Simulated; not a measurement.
# Ni, PBE0: a self-consistent calculation at fixed positions

Program: an electronic-structure code (development build), plane waves with its own PAW datasets. The cell is a known structure type with other elements put in, at an estimated volume. It was generated, and needn't be a real material.

## Input

Lengths are in Å, energies in eV and positions fractional. Keys for the starting density, mixing and convergence are left out.

```yaml
crystal:
  lattice:
    - [-1.420077, 1.420077, 1.420077]
    - [1.420077, -1.420077, 1.420077]
    - [1.420077, 1.420077, -1.420077]
  atoms:
    - { symbol: Ni, position: [0.0, 0.0, 0.0] }
kpoints:
  mp_grid: { grid: [5, 5, 5], shift: [0, 0, 0] }
magnetization:
  spin_polarized: false
scf:
  occupations: { method: fermi_dirac }
hamiltonian:
  pseudopotentials: { kind: paw }
  xc: pbe0
basis:
  ecutwfc: 420
```

## Result

The hybrid ran on the mesh above. Its free energy and density were then corrected to a 9×9×9 mesh, by adding the change that a PBE run showed between the two meshes.

- Free energy: -5837.3487 eV per cell, -5837.3487 eV per atom (its zero depends on the PAW datasets)
- Valence electrons: 18
- k-points at the start of the run: 10
- Spin: not polarised

Electrons near each atom are the smooth valence density's integral over a sphere (radii in Å: Ni 1.38). The spheres may overlap, only waves up to 11 Å⁻¹ are summed, and the values aren't ionic charges.

| Atom | Electrons |
|---|---|
| Ni 1 | 17.71 |

Long-wave Fourier components of the smooth valence density, as its integral over the cell times exp(-iG·r), in electrons:

| h k l | d, Å | Re | Im |
|---|---|---|---|
| 1 0 -1 | 2.008 | 10.5 | 0.00 |
| 1 -1 0 | 2.008 | 10.5 | 0.00 |
| 0 0 1 | 2.008 | 10.5 | 0.00 |
| 0 1 0 | 2.008 | 10.5 | 0.00 |
| 0 1 -1 | 2.008 | 10.5 | 0.00 |
| 1 0 0 | 2.008 | 10.5 | 0.00 |
| 1 1 -1 | 1.420 | 7.34 | 0.00 |
| 1 -1 1 | 1.420 | 7.34 | 0.00 |
| 1 -1 -1 | 1.420 | 7.34 | 0.00 |
| 2 -1 -1 | 1.159 | 5.29 | 0.00 |
| 0 2 -1 | 1.159 | 5.29 | 0.00 |
| 1 1 -2 | 1.159 | 5.29 | 0.00 |
| 2 0 -1 | 1.159 | 5.29 | 0.00 |
| 2 -1 0 | 1.159 | 5.29 | 0.00 |

This state isn't known to be the ground state.
